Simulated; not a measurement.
# I2Sb2S4Mn2, PBE: a self-consistent calculation at fixed positions

Program: an electronic-structure code (development build), plane waves with its own PAW datasets. The cell is a known structure type with other elements put in, then strained and with its atoms displaced. It was generated, and needn't be a real material.

## Input

Lengths are in Å, energies in eV and positions fractional. Keys for the starting density, mixing and convergence are left out.

```yaml
crystal:
  lattice:
    - [0.020424, 4.005169, -0.004243]
    - [6.610472, -1.968883, 0.016967]
    - [0.200144, 0.011755, -10.070476]
  atoms:
    - { symbol: I, position: [0.395935, 0.72827, 0.922721] }
    - { symbol: I, position: [0.6023, 0.261891, 0.075494] }
    - { symbol: Sb, position: [0.234537, 0.587341, 0.325473] }
    - { symbol: Sb, position: [0.745012, 0.438385, 0.679894] }
    - { symbol: S, position: [0.055929, 0.134967, 0.746608] }
    - { symbol: S, position: [0.948077, 0.841362, 0.258895] }
    - { symbol: S, position: [0.352298, 0.730499, 0.546962] }
    - { symbol: S, position: [0.618686, 0.29326, 0.432115] }
    - { symbol: Mn, position: [0.992594, 0.996184, 0.480839] }
    - { symbol: Mn, position: [0.005846, 0.996081, 0.997326] }
kpoints:
  mp_grid: { grid: [5, 3, 2], shift: [0.0, 0.0, 0.5] }
magnetization:
  spin_polarized: false
scf:
  occupations: { method: fermi_dirac }
  lower_state_search: "off"
hamiltonian:
  pseudopotentials: { kind: paw }
  xc: pbe
basis:
  ecutwfc: 420
```

## Result

- Free energy: -39398.6861 eV per cell, -3939.8686 eV per atom (its zero depends on the PAW datasets)
- Energy extrapolated to zero smearing: -39398.3900 eV per cell
- Valence electrons: 118
- k-points at the start of the run: 15
- Spin: not polarised

Electrons near each atom are the smooth valence density's integral over a sphere (radii in Å: I 1.40, Sb 1.40, S 1.32, Mn 1.40). The spheres may overlap, only waves up to 11 Å⁻¹ are summed, and the values aren't ionic charges.

| Atom | Electrons |
|---|---|
| I 1 | 15.07 |
| I 2 | 15.06 |
| Sb 3 | 12.97 |
| Sb 4 | 12.74 |
| S 5 | 5.07 |
| S 6 | 5.27 |
| S 7 | 5.24 |
| S 8 | 5.13 |
| Mn 9 | 13.89 |
| Mn 10 | 14.06 |

Long-wave Fourier components of the smooth valence density, as its integral over the cell times exp(-iG·r), in electrons:

| h k l | d, Å | Re | Im |
|---|---|---|---|
| 0 0 1 | 10.071 | 5.42 | -1.79 |
| 0 1 0 | 6.619 | 5.22 | 3.00 |
| 0 1 1 | 5.577 | 9.73 | -3.40 |
| 0 1 -1 | 5.487 | 7.47 | 0.21 |
| 0 0 2 | 5.035 | 24.4 | 5.40 |
| 0 1 2 | 4.042 | 4.45 | 2.48 |
| 0 1 -2 | 3.974 | 51.4 | -2.41 |
| 1 0 0 | 3.844 | 6.79 | -0.52 |
| 1 -1 0 | 3.823 | 2.85 | -2.81 |
| 1 0 1 | 3.600 | -20.1 | -2.23 |
| 1 0 -1 | 3.583 | -5.30 | 1.72 |
| 1 -1 -1 | 3.578 | -3.71 | -1.22 |
| 1 -1 1 | 3.570 | -1.97 | 1.64 |
| 0 0 3 | 3.357 | 20.2 | -4.83 |

This state isn't known to be the ground state.
